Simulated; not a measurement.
# TiCa15S16, r2SCAN: a self-consistent calculation at fixed positions

Program: an electronic-structure code (development build), plane waves with its own PAW datasets. The cell is a crystal's, with a point defect. It was generated, and needn't be a real material.

## Input

Lengths are in Å, energies in eV and positions fractional. Keys for the starting density, mixing and convergence are left out.

```yaml
crystal:
  lattice:
    - [-5.6492489, 5.6492489, 5.6492489]
    - [5.6492489, -5.6492489, 5.6492489]
    - [5.6492489, 5.6492489, -5.6492489]
  atoms:
    - { symbol: Ti, position: [0.0, 0.0, 0.0], spin: 1.0 }
    - { symbol: Ca, position: [0.0, 0.25, 0.75] }
    - { symbol: Ca, position: [0.0, 0.5, 0.5] }
    - { symbol: Ca, position: [0.0, 0.75, 0.25] }
    - { symbol: Ca, position: [0.25, 0.0, 0.75] }
    - { symbol: Ca, position: [0.25, 0.25, 0.5] }
    - { symbol: Ca, position: [0.25, 0.5, 0.25] }
    - { symbol: Ca, position: [0.25, 0.75, 0.0] }
    - { symbol: Ca, position: [0.5, 0.0, 0.5] }
    - { symbol: Ca, position: [0.5, 0.25, 0.25] }
    - { symbol: Ca, position: [0.5, 0.5, 0.0] }
    - { symbol: Ca, position: [0.5, 0.75, 0.75] }
    - { symbol: Ca, position: [0.75, 0.0, 0.25] }
    - { symbol: Ca, position: [0.75, 0.25, 0.0] }
    - { symbol: Ca, position: [0.75, 0.5, 0.75] }
    - { symbol: Ca, position: [0.75, 0.75, 0.5] }
    - { symbol: S, position: [0.5, 0.5, 0.5] }
    - { symbol: S, position: [0.5, 0.75, 0.25] }
    - { symbol: S, position: [0.5, 0.0, 0.0] }
    - { symbol: S, position: [0.5, 0.25, 0.75] }
    - { symbol: S, position: [0.75, 0.5, 0.25] }
    - { symbol: S, position: [0.75, 0.75, 0.0] }
    - { symbol: S, position: [0.75, 0.0, 0.75] }
    - { symbol: S, position: [0.75, 0.25, 0.5] }
    - { symbol: S, position: [0.0, 0.5, 0.0] }
    - { symbol: S, position: [0.0, 0.75, 0.75] }
    - { symbol: S, position: [0.0, 0.0, 0.5] }
    - { symbol: S, position: [0.0, 0.25, 0.25] }
    - { symbol: S, position: [0.25, 0.5, 0.75] }
    - { symbol: S, position: [0.25, 0.75, 0.5] }
    - { symbol: S, position: [0.25, 0.0, 0.25] }
    - { symbol: S, position: [0.25, 0.25, 0.0] }
kpoints:
  mp_grid: { grid: [3, 3, 3], shift: [0.5, 0.5, 0.5] }
magnetization:
  spin_polarized: true
scf:
  occupations: { method: fermi_dirac }
hamiltonian:
  pseudopotentials: { kind: paw }
  xc: r2scan
basis:
  ecutwfc: 500
total_charge: 1
```

## Result

- Free energy: -44405.7289 eV per cell, -1387.6790 eV per atom (its zero depends on the PAW datasets)
- Energy extrapolated to zero smearing: -44405.7176 eV per cell
- Valence electrons: 257
- k-points at the start of the run: 14 (the crystal's symmetry wasn't imposed)
- Spin: collinear

Electrons near each atom are the smooth valence density's integral over a sphere (radii in Å: Ti 1.40, Ca 1.40, S 1.32). The spheres may overlap, only waves up to 11 Å⁻¹ are summed, and the values aren't ionic charges. The spin moments are the program's own, from other spheres that don't overlap.

| Atom | Electrons | Spin moment, μB |
|---|---|---|
| Ti 1 | 10.26 | 0.98 |
| Ca 2 | 8.45 | 0.00 |
| Ca 3 | 8.44 | 0.00 |
| Ca 4 | 8.45 | 0.00 |
| Ca 5 | 8.45 | 0.00 |
| Ca 6 | 8.45 | 0.00 |
| Ca 7 | 8.45 | 0.00 |
| Ca 8 | 8.45 | 0.00 |
| Ca 9 | 8.44 | 0.00 |
| Ca 10 | 8.45 | 0.00 |
| Ca 11 | 8.44 | 0.00 |
| Ca 12 | 8.45 | 0.00 |
| Ca 13 | 8.45 | 0.00 |
| Ca 14 | 8.45 | 0.00 |
| Ca 15 | 8.45 | 0.00 |
| Ca 16 | 8.45 | 0.00 |
| S 17 | 5.43 | 0.00 |
| S 18 | 5.43 | 0.00 |
| S 19 | 5.43 | 0.00 |
| S 20 | 5.43 | 0.00 |
| S 21 | 5.43 | 0.00 |
| S 22 | 5.39 | -0.02 |
| S 23 | 5.39 | -0.02 |
| S 24 | 5.43 | 0.00 |
| S 25 | 5.43 | 0.00 |
| S 26 | 5.40 | -0.01 |
| S 27 | 5.43 | 0.00 |
| S 28 | 5.40 | -0.01 |
| S 29 | 5.43 | 0.00 |
| S 30 | 5.43 | 0.00 |
| S 31 | 5.39 | -0.02 |
| S 32 | 5.39 | -0.02 |

Long-wave Fourier components of the smooth valence density, as its integral over the cell times exp(-iG·r), in electrons:

| h k l | d, Å | Re | Im |
|---|---|---|---|
| 0 0 1 | 7.989 | 1.87 | 0.00 |
| 0 1 0 | 7.989 | 1.87 | 0.00 |
| 0 1 -1 | 7.989 | 1.89 | 0.00 |
| 1 0 0 | 7.989 | 1.88 | 0.00 |
| 1 0 -1 | 7.989 | 1.87 | 0.00 |
| 1 -1 0 | 7.989 | 1.87 | 0.00 |
| 1 1 -1 | 5.649 | 1.71 | 0.00 |
| 1 -1 1 | 5.649 | 1.71 | 0.00 |
| 1 -1 -1 | 5.649 | 1.64 | 0.00 |
| 0 1 1 | 4.613 | 1.89 | 0.00 |
| 0 1 -2 | 4.613 | 1.93 | 0.00 |
| 0 2 -1 | 4.613 | 1.93 | 0.00 |
| 1 0 1 | 4.613 | 1.90 | 0.00 |
| 1 0 -2 | 4.613 | 1.89 | 0.00 |

This state isn't known to be the ground state.
